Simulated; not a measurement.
# K4Ag2Sb, PBE: a self-consistent calculation at fixed positions

Program: an electronic-structure code (development build), plane waves with its own PAW datasets. The cell is a crystal's, with a point defect. It was generated, and needn't be a real material.

## Input

Lengths are in Å, energies in eV and positions fractional. Keys for the starting density, mixing and convergence are left out.

```yaml
crystal:
  lattice:
    - [5.632432, 4.637153, -0.197529]
    - [5.1483, -4.027462, -0.188871]
    - [0.232432, 0.006559, -6.460093]
  atoms:
    - { symbol: K, position: [0.664905, 0.975799, 0.742556] }
    - { symbol: K, position: [0.320972, 0.049064, 0.192278] }
    - { symbol: K, position: [0.012628, 0.679017, 0.267537] }
    - { symbol: K, position: [0.992968, 0.287794, 0.72446] }
    - { symbol: Ag, position: [0.504075, 0.481376, 0.986018] }
    - { symbol: Ag, position: [0.501228, 0.510894, 0.472239] }
    - { symbol: Sb, position: [0.251826, 0.76177, 0.763838] }
kpoints:
  mp_grid: { grid: [3, 3, 3], shift: [0.5, 0.0, 0.5] }
magnetization:
  spin_polarized: false
scf:
  occupations: { method: fermi_dirac }
  lower_state_search: "off"
hamiltonian:
  pseudopotentials: { kind: paw }
  xc: pbe
basis:
  ecutwfc: 420
```

## Result

- Free energy: -27817.0676 eV per cell, -3973.8668 eV per atom (its zero depends on the PAW datasets)
- Energy extrapolated to zero smearing: -27817.0049 eV per cell
- Valence electrons: 89
- k-points at the start of the run: 14
- Spin: not polarised

Electrons near each atom are the smooth valence density's integral over a sphere (radii in Å: K 1.40, Ag 1.40, Sb 1.40). The spheres may overlap, only waves up to 11 Å⁻¹ are summed, and the values aren't ionic charges.

| Atom | Electrons |
|---|---|
| K 1 | 7.82 |
| K 2 | 7.82 |
| K 3 | 7.81 |
| K 4 | 7.82 |
| Ag 5 | 17.94 |
| Ag 6 | 17.89 |
| Sb 7 | 13.09 |

Long-wave Fourier components of the smooth valence density, as its integral over the cell times exp(-iG·r), in electrons:

| h k l | d, Å | Re | Im |
|---|---|---|---|
| 1 0 0 | 7.117 | -27.2 | -13.6 |
| 0 0 1 | 6.448 | 1.66 | 12.2 |
| 0 1 0 | 6.377 | -23.8 | 10.6 |
| 1 1 0 | 5.355 | 32.5 | -0.84 |
| 1 0 1 | 4.887 | -3.22 | -2.59 |
| 1 0 -1 | 4.676 | -2.53 | -3.76 |
| 0 1 1 | 4.641 | 0.52 | 2.01 |
| 0 1 -1 | 4.434 | 4.37 | -6.47 |
| 1 -1 0 | 4.312 | 10.9 | -2.01 |
| 1 1 1 | 4.273 | 3.71 | 11.9 |
| 1 1 -1 | 3.981 | -3.12 | -9.50 |
| 1 -1 -1 | 3.591 | 19.7 | 5.89 |
| 1 -1 1 | 3.578 | -20.6 | -16.9 |
| 2 0 0 | 3.559 | 23.0 | -1.72 |

This state isn't known to be the ground state.
